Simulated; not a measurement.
# SbI4, BLYP: a self-consistent calculation at fixed positions

Program: an electronic-structure code (development build), plane waves with its own PAW datasets. The cell is a known structure type with other elements put in, at an estimated volume. It was generated, and needn't be a real material.

## Input

Lengths are in Å, energies in eV and positions fractional. Keys for the starting density, mixing and convergence are left out.

```yaml
crystal:
  lattice:
    - [6.13512, 0.0, 0.0]
    - [0.0, 6.13512, 0.0]
    - [0.0, 0.0, 6.13512]
  atoms:
    - { symbol: Sb, position: [0.0, 0.0, 0.0] }
    - { symbol: I, position: [0.25, 0.25, 0.25] }
    - { symbol: I, position: [0.75, 0.75, 0.25] }
    - { symbol: I, position: [0.25, 0.75, 0.75] }
    - { symbol: I, position: [0.75, 0.25, 0.75] }
kpoints:
  mp_grid: { grid: [3, 3, 3], shift: [0.5, 0.5, 0.5] }
magnetization:
  spin_polarized: false
scf:
  occupations: { method: fermi_dirac, width: 0.0668 }
  lower_state_search: "off"
hamiltonian:
  pseudopotentials: { kind: paw }
  xc: blyp
basis:
  ecutwfc: 420
```

## Result

- Free energy: -36624.2980 eV per cell, -7324.8596 eV per atom (its zero depends on the PAW datasets)
- Energy extrapolated to zero smearing: -36624.2799 eV per cell
- Valence electrons: 83
- k-points at the start of the run: 4
- Spin: not polarised

Electrons near each atom are the smooth valence density's integral over a sphere (radii in Å: Sb 1.40, I 1.40). The spheres may overlap, only waves up to 11 Å⁻¹ are summed, and the values aren't ionic charges.

| Atom | Electrons |
|---|---|
| Sb 1 | 13.15 |
| I 2 | 15.10 |
| I 3 | 15.10 |
| I 4 | 15.10 |
| I 5 | 15.10 |

Long-wave Fourier components of the smooth valence density, as its integral over the cell times exp(-iG·r), in electrons:

| h k l | d, Å | Re | Im |
|---|---|---|---|
| 0 0 1 | 6.135 | 12.7 | 0.00 |
| 0 1 0 | 6.135 | 12.7 | 0.00 |
| 1 0 0 | 6.135 | 12.7 | 0.00 |
| 0 1 1 | 4.338 | 10.9 | 0.00 |
| 0 1 -1 | 4.338 | 10.9 | 0.00 |
| 1 0 1 | 4.338 | 10.9 | 0.00 |
| 1 0 -1 | 4.338 | 10.9 | 0.00 |
| 1 1 0 | 4.338 | 10.9 | 0.00 |
| 1 -1 0 | 4.338 | 10.9 | 0.00 |
| 1 1 1 | 3.542 | 9.95 | 46.0 |
| 1 1 -1 | 3.542 | 9.95 | -46.0 |
| 1 -1 1 | 3.542 | 9.95 | -46.0 |
| 1 -1 -1 | 3.542 | 9.95 | 46.0 |
| 0 0 2 | 3.068 | -32.2 | 0.00 |

This state isn't known to be the ground state.
